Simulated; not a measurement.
# Cr4F8, r2SCAN +U: a self-consistent calculation at fixed positions

Program: an electronic-structure code (development build), plane waves with its own PAW datasets. The cell matches entry 9009095 of the Crystallography Open Database, at 0.979 times its volume per atom.

## Input

Lengths are in Å, energies in eV and positions fractional. Keys for the starting density, mixing and convergence are left out.

```yaml
crystal:
  lattice:
    - [4.69813462, 0.0, 0.0]
    - [0.0, 4.68423481, 0.0]
    - [-0.78788075, 0.0, 6.9150942]
  atoms:
    - { symbol: Cr, position: [0.0, 0.0, 0.0], spin: 3.0 }
    - { symbol: Cr, position: [0.0, 0.0, 0.5], spin: 3.0 }
    - { symbol: Cr, position: [0.5, 0.5, 0.25], spin: 3.0 }
    - { symbol: Cr, position: [0.5, 0.5, 0.75], spin: 3.0 }
    - { symbol: F, position: [0.297, 0.297, 0.022] }
    - { symbol: F, position: [0.297, 0.297, 0.522] }
    - { symbol: F, position: [0.203, 0.797, 0.228] }
    - { symbol: F, position: [0.203, 0.797, 0.728] }
    - { symbol: F, position: [0.703, 0.703, 0.478] }
    - { symbol: F, position: [0.703, 0.703, 0.978] }
    - { symbol: F, position: [0.797, 0.203, 0.272] }
    - { symbol: F, position: [0.797, 0.203, 0.772] }
kpoints:
  mp_grid: { grid: [4, 4, 3], shift: [0.0, 0.0, 0.0] }
magnetization:
  spin_polarized: true
scf:
  occupations: { method: tetrahedron }
hamiltonian:
  pseudopotentials: { kind: paw }
  xc: r2scan
  hubbard:
    projectors: all-electron-ortho-atomic
    sites: [{ species: Cr, l: d, u: 4.55, j: 0.64 }]
basis:
  ecutwfc: 500
```

## Result

- Free energy: -20014.4162 eV per cell, -1667.8680 eV per atom (its zero depends on the PAW datasets)
- Valence electrons: 112
- k-points at the start of the run: 21
- Spin: collinear
- Total spin moment of the cell: about 16.0 μB

Electrons near each atom are the smooth valence density's integral over a sphere (radii in Å: Cr 1.40, F 0.96). The spheres may overlap, only waves up to 11 Å⁻¹ are summed, and the values aren't ionic charges. The spin moments are the program's own, from other spheres that don't overlap.

| Atom | Electrons | Spin moment, μB |
|---|---|---|
| Cr 1 | 13.38 | 3.11 |
| Cr 2 | 13.38 | 3.11 |
| Cr 3 | 13.38 | 3.11 |
| Cr 4 | 13.38 | 3.11 |
| F 5 | 6.80 | 0.03 |
| F 6 | 6.80 | 0.03 |
| F 7 | 6.80 | 0.03 |
| F 8 | 6.80 | 0.03 |
| F 9 | 6.80 | 0.03 |
| F 10 | 6.80 | 0.03 |
| F 11 | 6.80 | 0.03 |
| F 12 | 6.80 | 0.03 |

Long-wave Fourier components of the smooth valence density, as its integral over the cell times exp(-iG·r), in electrons:

| h k l | d, Å | Re | Im |
|---|---|---|---|
| 1 1 0 | 3.307 | 43.3 | 0.00 |
| 1 -1 0 | 3.307 | 43.3 | 0.00 |
| 1 0 -2 | 2.942 | 36.0 | 0.00 |
| 0 1 2 | 2.782 | 23.8 | 0.00 |
| 0 1 -2 | 2.782 | 23.8 | 0.00 |
| 1 0 2 | 2.639 | 12.4 | 0.00 |
| 1 1 -2 | 2.491 | -37.4 | 0.00 |
| 1 -1 -2 | 2.491 | 37.4 | 0.00 |
| 0 2 0 | 2.342 | 0.47 | 0.00 |
| 2 0 0 | 2.334 | 0.46 | 0.00 |
| 1 1 2 | 2.299 | -29.7 | 0.00 |
| 1 -1 2 | 2.299 | 29.7 | 0.00 |
| 1 2 0 | 2.093 | 18.2 | 0.00 |
| 1 -2 0 | 2.093 | -18.2 | 0.00 |

This state isn't known to be the ground state.
